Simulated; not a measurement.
# Be4, a composed functional: a self-consistent calculation at fixed positions

Program: an electronic-structure code (development build), plane waves with its own PAW datasets. The cell is strained, with displaced atoms. It was generated, and needn't be a real material.

## Input

Lengths are in Å, energies in eV and positions fractional. Keys for the starting density, mixing and convergence are left out.

```yaml
crystal:
  lattice:
    - [3.362492, 1.946515, -0.003391]
    - [-1.122737, 1.949816, 0.025176]
    - [1.097495, 1.980799, 3.564536]
  atoms:
    - { symbol: Be, position: [0.070867, 0.37591, 0.242258] }
    - { symbol: Be, position: [0.536203, 0.925742, 0.238938] }
    - { symbol: Be, position: [0.477444, 0.094512, 0.723004] }
    - { symbol: Be, position: [0.967086, 0.622727, 0.713993] }
kpoints:
  mp_grid: { grid: [5, 8, 5], shift: [0.5, 0.5, 0.0] }
magnetization:
  spin_polarized: false
scf:
  occupations: { method: gaussian, width: 0.133 }
  lower_state_search: "off"
hamiltonian:
  pseudopotentials: { kind: paw }
  xc: { exchange: { pbe: 0.77, slater: 0.23 }, correlation: lda }
basis:
  ecutwfc: 420
```

## Result

- Free energy: -375.8826 eV per cell, -93.9707 eV per atom (its zero depends on the PAW datasets)
- Energy extrapolated to zero smearing: -375.8802 eV per cell
- Valence electrons: 8
- k-points at the start of the run: 100
- Spin: not polarised

Electrons near each atom are the smooth valence density's integral over a sphere (radii in Å: Be 1.31). The spheres may overlap, only waves up to 11 Å⁻¹ are summed, and the values aren't ionic charges.

| Atom | Electrons |
|---|---|
| Be 1 | 2.49 |
| Be 2 | 2.46 |
| Be 3 | 2.44 |
| Be 4 | 2.47 |

Long-wave Fourier components of the smooth valence density, as its integral over the cell times exp(-iG·r), in electrons:

| h k l | d, Å | Re | Im |
|---|---|---|---|
| 0 0 1 | 3.553 | -0.29 | -0.04 |
| 1 0 0 | 3.412 | -0.07 | -0.14 |
| 1 0 1 | 3.406 | -0.33 | 0.02 |
| 0 1 1 | 2.159 | -0.07 | -0.03 |
| 0 1 0 | 2.131 | 0.07 | -0.02 |
| 1 0 -1 | 2.024 | 0.04 | -0.01 |
| 1 0 2 | 2.021 | 0.04 | 0.02 |
| 1 1 1 | 1.949 | -0.14 | 0.00 |
| 1 -1 0 | 1.945 | -0.20 | 0.00 |
| 2 0 1 | 1.943 | -0.19 | 0.01 |
| 0 0 2 | 1.776 | 0.10 | 0.03 |
| 1 1 2 | 1.722 | -0.17 | -0.02 |
| 1 -1 -1 | 1.721 | 0.18 | -0.03 |
| 2 0 0 | 1.706 | -0.17 | 0.03 |

This state isn't known to be the ground state.
